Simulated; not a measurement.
# Ge6Mn6Sc, PBE: a self-consistent calculation at fixed positions

Program: an electronic-structure code (development build), plane waves with its own PAW datasets. The cell is strained, with displaced atoms. It was generated, and needn't be a real material.

## Input

Lengths are in Å, energies in eV and positions fractional. Keys for the starting density, mixing and convergence are left out.

```yaml
crystal:
  lattice:
    - [5.174787, 0.039413, 0.006622]
    - [-2.553261, 4.418373, 0.025352]
    - [0.010362, 0.051791, 7.958982]
  atoms:
    - { symbol: Ge, position: [0.975744, 0.017891, 0.184638] }
    - { symbol: Ge, position: [0.003843, 0.031919, 0.852953] }
    - { symbol: Mn, position: [0.520579, 0.992286, 0.273485] }
    - { symbol: Mn, position: [0.55403, 0.477116, 0.269138] }
    - { symbol: Mn, position: [0.986122, 0.511729, 0.293773] }
    - { symbol: Mn, position: [0.960176, 0.472376, 0.751956] }
    - { symbol: Mn, position: [0.492867, 0.521958, 0.772735] }
    - { symbol: Mn, position: [0.525713, 0.005969, 0.784341] }
    - { symbol: Sc, position: [0.959671, 0.985639, 0.504742] }
    - { symbol: Ge, position: [0.374239, 0.73354, 0.979256] }
    - { symbol: Ge, position: [0.639492, 0.272253, 0.027016] }
    - { symbol: Ge, position: [0.327255, 0.650318, 0.509798] }
    - { symbol: Ge, position: [0.662272, 0.376346, 0.488637] }
kpoints:
  mp_grid: { grid: [4, 4, 3], shift: [0.5, 0.5, 0.0] }
magnetization:
  spin_polarized: false
scf:
  occupations: { method: fermi_dirac }
  lower_state_search: "off"
hamiltonian:
  pseudopotentials: { kind: paw }
  xc: pbe
basis:
  ecutwfc: 420
```

## Result

- Free energy: -51295.5063 eV per cell, -3945.8082 eV per atom (its zero depends on the PAW datasets)
- Energy extrapolated to zero smearing: -51295.2070 eV per cell
- Valence electrons: 185
- k-points at the start of the run: 24
- Spin: not polarised

Electrons near each atom are the smooth valence density's integral over a sphere (radii in Å: Ge 1.40, Mn 1.40, Sc 1.40). The spheres may overlap, only waves up to 11 Å⁻¹ are summed, and the values aren't ionic charges.

| Atom | Electrons |
|---|---|
| Ge 1 | 13.14 |
| Ge 2 | 13.13 |
| Mn 3 | 15.12 |
| Mn 4 | 15.53 |
| Mn 5 | 15.29 |
| Mn 6 | 14.87 |
| Mn 7 | 14.99 |
| Mn 8 | 15.50 |
| Sc 9 | 9.67 |
| Ge 10 | 13.84 |
| Ge 11 | 13.47 |
| Ge 12 | 13.41 |
| Ge 13 | 14.06 |

Long-wave Fourier components of the smooth valence density, as its integral over the cell times exp(-iG·r), in electrons:

| h k l | d, Å | Re | Im |
|---|---|---|---|
| 0 0 1 | 7.958 | 0.52 | -1.60 |
| 1 0 0 | 4.500 | -20.6 | 15.4 |
| 1 -1 0 | 4.441 | -18.4 | 3.14 |
| 0 1 0 | 4.437 | -11.4 | -2.71 |
| 0 0 2 | 3.979 | -27.8 | 23.1 |
| 1 0 1 | 3.932 | 3.17 | -2.20 |
| 1 0 -1 | 3.903 | -12.1 | -0.12 |
| 0 1 1 | 3.897 | 15.4 | -4.92 |
| 1 -1 -1 | 3.885 | 9.82 | 3.86 |
| 1 -1 1 | 3.871 | -11.8 | 3.76 |
| 0 1 -1 | 3.854 | 21.7 | -2.24 |
| 1 0 2 | 2.994 | -3.98 | -13.4 |
| 0 1 2 | 2.982 | -0.98 | 2.23 |
| 1 -1 -2 | 2.970 | -0.36 | 5.94 |

This state isn't known to be the ground state.
